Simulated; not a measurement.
# Cu2Y2B2, a composed functional: a self-consistent calculation at fixed positions

Program: an electronic-structure code (development build), plane waves with its own PAW datasets. The cell is a known structure type with other elements put in, then strained and with its atoms displaced. It was generated, and needn't be a real material.

## Input

Lengths are in Å, energies in eV and positions fractional. Keys for the starting density, mixing and convergence are left out.

```yaml
crystal:
  lattice:
    - [3.879313, 0.02402, -0.015832]
    - [-1.918855, 3.370524, 0.028346]
    - [-0.028435, 0.042368, 6.920621]
  atoms:
    - { symbol: Cu, position: [0.331765, 0.669744, 0.244594], spin: 1.0 }
    - { symbol: Cu, position: [0.669777, 0.346317, 0.752638], spin: 1.0 }
    - { symbol: "Y", position: [0.008531, 0.994353, 0.006973] }
    - { symbol: "Y", position: [0.981378, 0.979082, 0.506796] }
    - { symbol: B, position: [0.325872, 0.666385, 0.746771] }
    - { symbol: B, position: [0.665961, 0.335525, 0.242962] }
kpoints:
  mp_grid: { grid: [3, 3, 2], shift: [0, 0, 0] }
magnetization:
  spin_polarized: true
scf:
  occupations: { method: fermi_dirac }
hamiltonian:
  pseudopotentials: { kind: paw }
  xc:
    exchange: pbe
    correlation: pbe
    exx: [{ coeff: 0.256, omega: 1.166 }, { coeff: 0.054 }]
basis:
  ecutwfc: 420
```

## Result

The hybrid ran on the mesh above. Its free energy and density were then corrected to a 5×5×3 mesh, by adding the change that a PBE run showed between the two meshes.

- Free energy: -21262.3671 eV per cell, -3543.7278 eV per atom (its zero depends on the PAW datasets)
- Valence electrons: 66
- k-points at the start of the run: 10
- Spin: collinear
- Total spin moment of the cell: about 1.0 μB

Electrons near each atom are the smooth valence density's integral over a sphere (radii in Å: Cu 1.40, Y 1.40, B 1.15). The spheres may overlap, only waves up to 11 Å⁻¹ are summed, and the values aren't ionic charges. The spin moments are the program's own, from other spheres that don't overlap.

| Atom | Electrons | Spin moment, μB |
|---|---|---|
| Cu 1 | 18.86 | 0.07 |
| Cu 2 | 18.86 | 0.07 |
| Y 3 | 8.94 | 0.05 |
| Y 4 | 8.91 | 0.06 |
| B 5 | 2.64 | 0.15 |
| B 6 | 2.64 | 0.15 |

Long-wave Fourier components of the smooth valence density, as its integral over the cell times exp(-iG·r), in electrons:

| h k l | d, Å | Re | Im |
|---|---|---|---|
| 0 0 1 | 6.920 | 0.98 | 0.00 |
| 0 0 2 | 3.460 | -22.2 | -1.85 |
| 1 0 0 | 3.383 | -4.65 | 0.41 |
| 0 1 0 | 3.382 | -5.94 | 1.84 |
| 1 -1 0 | 3.347 | -4.71 | -1.36 |
| 0 1 1 | 3.053 | 22.1 | -1.62 |
| 1 0 -1 | 3.041 | 22.8 | -1.22 |
| 1 0 1 | 3.038 | -23.5 | -0.86 |
| 1 -1 -1 | 3.029 | -23.5 | -1.36 |
| 0 1 -1 | 3.024 | -22.8 | 0.90 |
| 1 -1 1 | 2.998 | 22.7 | 0.81 |
| 0 1 2 | 2.433 | 23.6 | -0.49 |
| 1 -1 -2 | 2.422 | 20.3 | 0.58 |
| 1 0 -2 | 2.420 | 22.4 | 0.56 |

This state isn't known to be the ground state.
